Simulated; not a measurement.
# Mo4Ho2, PBE: a self-consistent calculation at fixed positions

Program: an electronic-structure code (development build), plane waves with its own PAW datasets. The cell is a known structure type with other elements put in, then strained and with its atoms displaced. It was generated, and needn't be a real material.

## Input

Lengths are in Å, energies in eV and positions fractional. Keys for the starting density, mixing and convergence are left out.

```yaml
crystal:
  lattice:
    - [0.020662, 3.924841, 3.876958]
    - [3.916284, 0.031273, 3.866347]
    - [3.945498, 3.943445, 0.002058]
  atoms:
    - { symbol: Mo, position: [0.653799, 0.564537, 0.645208] }
    - { symbol: Mo, position: [0.145868, 0.612426, 0.597985] }
    - { symbol: Mo, position: [0.602658, 0.651013, 0.135363] }
    - { symbol: Mo, position: [0.642967, 0.127659, 0.611235] }
    - { symbol: Ho, position: [0.006647, 0.004632, 0.012121] }
    - { symbol: Ho, position: [0.216623, 0.2319, 0.279697] }
kpoints:
  mp_grid: { grid: [4, 4, 4], shift: [0.5, 0.0, 0.5] }
magnetization:
  spin_polarized: false
scf:
  occupations: { method: fermi_dirac }
  lower_state_search: "off"
hamiltonian:
  pseudopotentials: { kind: paw }
  xc: pbe
basis:
  ecutwfc: 420
```

## Result

- Free energy: -42455.9535 eV per cell, -7075.9922 eV per atom (its zero depends on the PAW datasets)
- Energy extrapolated to zero smearing: -42455.2445 eV per cell
- Valence electrons: 98
- k-points at the start of the run: 32
- Spin: not polarised

Electrons near each atom are the smooth valence density's integral over a sphere (radii in Å: Mo 1.40, Ho 1.40). The spheres may overlap, only waves up to 11 Å⁻¹ are summed, and the values aren't ionic charges.

| Atom | Electrons |
|---|---|
| Mo 1 | 12.75 |
| Mo 2 | 12.79 |
| Mo 3 | 12.74 |
| Mo 4 | 12.80 |
| Ho 5 | 19.07 |
| Ho 6 | 19.11 |

Long-wave Fourier components of the smooth valence density, as its integral over the cell times exp(-iG·r), in electrons:

| h k l | d, Å | Re | Im |
|---|---|---|---|
| 1 1 1 | 4.527 | -1.19 | -0.04 |
| 0 0 1 | 4.524 | -2.60 | -4.53 |
| 1 0 0 | 4.496 | 5.75 | -2.25 |
| 0 1 0 | 4.480 | 2.18 | -5.23 |
| 0 1 1 | 3.920 | 6.39 | -0.17 |
| 1 0 1 | 3.918 | -4.47 | -1.81 |
| 1 1 0 | 3.871 | 4.26 | -6.03 |
| 1 1 2 | 2.789 | 25.2 | 0.29 |
| 2 1 1 | 2.758 | 24.5 | 2.08 |
| 1 0 -1 | 2.757 | 24.8 | 4.23 |
| 1 -1 0 | 2.754 | 24.2 | 1.55 |
| 1 2 1 | 2.751 | 25.3 | -2.04 |
| 0 1 -1 | 2.749 | 24.0 | 8.50 |
| 2 1 2 | 2.370 | 20.5 | -22.0 |

This state isn't known to be the ground state.
